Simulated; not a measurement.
# O8S2Cd2, PBEsol: a self-consistent calculation at fixed positions

Program: an electronic-structure code (development build), plane waves with its own PAW datasets. The cell is strained, with displaced atoms. It was generated, and needn't be a real material.

## Input

Lengths are in Å, energies in eV and positions fractional. Keys for the starting density, mixing and convergence are left out.

```yaml
crystal:
  lattice:
    - [4.741058, 0.021487, 0.050982]
    - [0.021583, 4.824417, 0.032247]
    - [0.071161, 0.044811, 6.664432]
  atoms:
    - { symbol: O, position: [0.330057, 0.670851, 0.002605] }
    - { symbol: O, position: [0.660879, 0.159239, 0.501193] }
    - { symbol: S, position: [0.6084, 0.732479, 0.012673] }
    - { symbol: S, position: [0.285804, 0.203716, 0.511281] }
    - { symbol: O, position: [0.725303, 0.036846, 0.967951] }
    - { symbol: O, position: [0.261751, 0.524636, 0.48395] }
    - { symbol: Cd, position: [0.126918, 0.237004, 0.015417] }
    - { symbol: Cd, position: [0.820661, 0.780733, 0.473156] }
    - { symbol: O, position: [0.822864, 0.587009, 0.198795] }
    - { symbol: O, position: [0.82369, 0.563446, 0.848887] }
    - { symbol: O, position: [0.196797, 0.121589, 0.692058] }
    - { symbol: O, position: [0.17868, 0.106036, 0.329527] }
kpoints:
  mp_grid: { grid: [4, 4, 3], shift: [0.5, 0.5, 0.5] }
magnetization:
  spin_polarized: false
scf:
  occupations: { method: fermi_dirac }
  lower_state_search: "off"
hamiltonian:
  pseudopotentials: { kind: paw }
  xc: pbesol
basis:
  ecutwfc: 420
```

## Result

- Free energy: -22615.3055 eV per cell, -1884.6088 eV per atom (its zero depends on the PAW datasets)
- Energy extrapolated to zero smearing: -22615.3054 eV per cell
- Valence electrons: 100
- k-points at the start of the run: 24
- Spin: not polarised

Electrons near each atom are the smooth valence density's integral over a sphere (radii in Å: O 0.95, S 1.32, Cd 1.40). The spheres may overlap, only waves up to 11 Å⁻¹ are summed, and the values aren't ionic charges.

| Atom | Electrons |
|---|---|
| O 1 | 6.04 |
| O 2 | 5.65 |
| S 3 | 8.54 |
| S 4 | 10.00 |
| O 5 | 5.73 |
| O 6 | 5.80 |
| Cd 7 | 18.59 |
| Cd 8 | 18.85 |
| O 9 | 5.64 |
| O 10 | 5.65 |
| O 11 | 6.15 |
| O 12 | 6.03 |

Long-wave Fourier components of the smooth valence density, as the integral over the cell of the density times exp(-iG·r), in electrons:

| h k l | d, Å | Re | Im |
|---|---|---|---|
| 0 0 1 | 6.663 | 0.25 | -4.72 |
| 0 1 0 | 4.824 | 3.91 | -2.46 |
| 1 0 0 | 4.740 | 17.0 | 1.62 |
| 0 1 1 | 3.932 | -2.20 | -11.2 |
| 1 0 1 | 3.902 | 3.86 | -13.1 |
| 0 1 -1 | 3.883 | -8.88 | -13.6 |
| 1 0 -1 | 3.824 | 1.69 | -7.53 |
| 1 1 0 | 3.396 | -27.6 | -5.53 |
| 1 -1 0 | 3.366 | 28.2 | 5.48 |
| 0 0 2 | 3.331 | 39.6 | 6.27 |
| 1 1 1 | 3.056 | 2.59 | -20.5 |
| 1 -1 1 | 3.012 | -5.75 | 11.5 |
| 1 -1 -1 | 2.998 | -5.28 | 19.2 |
| 1 1 -1 | 2.996 | 2.91 | -25.0 |

This state isn't known to be the ground state.
